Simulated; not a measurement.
# LuGe3, r2SCAN: a self-consistent calculation at fixed positions

Program: an electronic-structure code (development build), plane waves with its own PAW datasets. The cell is a known structure type with other elements put in, then strained and with its atoms displaced. It was generated, and needn't be a real material.

## Input

Lengths are in Å, energies in eV and positions fractional. Keys for the starting density, mixing and convergence are left out.

```yaml
crystal:
  lattice:
    - [4.365335, -0.023858, -0.005942]
    - [-0.023858, 4.268535, 0.001954]
    - [-0.005942, 0.001954, 4.312494]
  atoms:
    - { symbol: Lu, position: [0.015067, 0.96556, 0.059648] }
    - { symbol: Ge, position: [0.9862, 0.493639, 0.532654] }
    - { symbol: Ge, position: [0.507278, 0.008826, 0.585805] }
    - { symbol: Ge, position: [0.516037, 0.464038, 0.007711] }
kpoints:
  mp_grid: { grid: [4, 4, 4], shift: [0.5, 0.5, 0.5] }
magnetization:
  spin_polarized: false
scf:
  occupations: { method: fermi_dirac }
  lower_state_search: "off"
hamiltonian:
  pseudopotentials: { kind: paw }
  xc: r2scan
basis:
  ecutwfc: 500
```

## Result

- Free energy: -27653.3622 eV per cell, -6913.3406 eV per atom (its zero depends on the PAW datasets)
- Energy extrapolated to zero smearing: -27653.3171 eV per cell
- Valence electrons: 67
- k-points at the start of the run: 32
- Spin: not polarised

Electrons near each atom are the smooth valence density's integral over a sphere (radii in Å: Lu 1.40, Ge 1.40). The spheres may overlap, only waves up to 11 Å⁻¹ are summed, and the values aren't ionic charges.

| Atom | Electrons |
|---|---|
| Lu 1 | 22.88 |
| Ge 2 | 12.87 |
| Ge 3 | 12.89 |
| Ge 4 | 12.89 |

Long-wave Fourier components of the smooth valence density, as its integral over the cell times exp(-iG·r), in electrons:

| h k l | d, Å | Re | Im |
|---|---|---|---|
| 1 0 0 | 4.365 | 8.85 | 0.73 |
| 0 0 1 | 4.312 | 9.29 | 0.19 |
| 0 1 0 | 4.268 | 8.63 | 0.73 |
| 1 0 -1 | 3.072 | 6.11 | 7.13 |
| 1 -1 0 | 3.069 | 6.20 | -9.01 |
| 1 0 1 | 3.064 | 4.20 | -10.6 |
| 1 1 0 | 3.035 | 7.38 | 3.07 |
| 0 1 1 | 3.035 | 8.94 | -0.56 |
| 0 1 -1 | 3.032 | 5.73 | 4.79 |
| 1 -1 -1 | 2.503 | 39.1 | 5.24 |
| 1 -1 1 | 2.497 | 35.7 | -18.5 |
| 1 1 -1 | 2.483 | 37.6 | 15.1 |
| 1 1 1 | 2.481 | 38.5 | -8.91 |
| 2 0 0 | 2.183 | 36.4 | -3.47 |

This state isn't known to be the ground state.
